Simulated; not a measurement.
# VF3K, r2SCAN +U: a self-consistent calculation at fixed positions

Program: an electronic-structure code (development build), plane waves with its own PAW datasets. The cell is a slab in vacuum. It was generated, and needn't be a real material.

## Input

Lengths are in Å, energies in eV and positions fractional. Keys for the starting density, mixing and convergence are left out.

```yaml
crystal:
  lattice:
    - [4.107426, 0.0, 0.0]
    - [0.08747, 4.164147, 0.0]
    - [0.0, 0.0, 19.03350366]
  atoms:
    - { symbol: V, position: [0.506265, 0.50492, 0.44999722] }
    - { symbol: F, position: [0.560852, 0.464343, 0.54819289] }
    - { symbol: F, position: [0.004797, 0.457199, 0.45467625] }
    - { symbol: F, position: [0.511368, 0.002632, 0.44658094] }
    - { symbol: K, position: [0.044328, 0.973651, 0.55341906] }
kpoints:
  mp_grid: { grid: [5, 4, 1], shift: [0.0, 0.5, 0.0] }
magnetization:
  spin_polarized: true
scf:
  occupations: { method: fermi_dirac }
hamiltonian:
  pseudopotentials: { kind: paw }
  xc: r2scan
  hubbard:
    projectors: all-electron-ortho-atomic
    sites: [{ species: V, l: d, u_eff: 2.22 }]
efield:
  axis: 3
  dipole_correction: true
basis:
  ecutwfc: 500
```

## Result

- Free energy: -6893.4760 eV per cell, -1378.6952 eV per atom (its zero depends on the PAW datasets)
- Energy extrapolated to zero smearing: -6893.4752 eV per cell
- Valence electrons: 43
- k-points at the start of the run: 10
- Spin: collinear
- Total spin moment of the cell: about 3.0 μB

Electrons near each atom are the smooth valence density's integral over a sphere (radii in Å: V 1.40, F 0.96, K 1.40). The spheres may overlap, only waves up to 11 Å⁻¹ are summed, and the values aren't ionic charges. The spin moments are the program's own, from other spheres that don't overlap.

| Atom | Electrons | Spin moment, μB |
|---|---|---|
| V 1 | 12.35 | 2.10 |
| F 2 | 6.77 | 0.02 |
| F 3 | 6.77 | 0.02 |
| F 4 | 6.76 | 0.02 |
| K 5 | 7.81 | 0.00 |

Eigenvalues of the Hubbard occupation matrices (spin up; spin down):

- V 1 3d: 0.10 0.11 0.99 0.99 0.99; 0.03 0.04 0.04 0.09 0.10

Long-wave Fourier components of the smooth valence density, as its integral over the cell times exp(-iG·r), in electrons:

| h k l | d, Å | Re | Im |
|---|---|---|---|
| 0 0 1 | 19.034 | -40.5 | -3.28 |
| 0 0 2 | 9.517 | 33.4 | 6.15 |
| 0 0 3 | 6.345 | -23.1 | -8.28 |
| 0 0 4 | 4.758 | 11.3 | 9.45 |
| 0 1 0 | 4.164 | -9.57 | -1.86 |
| 1 0 0 | 4.106 | -9.60 | 1.29 |
| 0 1 1 | 4.068 | 8.88 | 4.54 |
| 0 1 -1 | 4.068 | 9.56 | -0.99 |
| 1 0 1 | 4.014 | 9.13 | 2.23 |
| 1 0 -1 | 4.014 | 8.98 | -4.69 |
| 0 1 2 | 3.815 | -7.58 | -6.68 |
| 0 1 -2 | 3.815 | -8.81 | 3.57 |
| 0 0 5 | 3.807 | 0.11 | -9.58 |
| 1 0 2 | 3.771 | -7.60 | -5.23 |

This state isn't known to be the ground state.
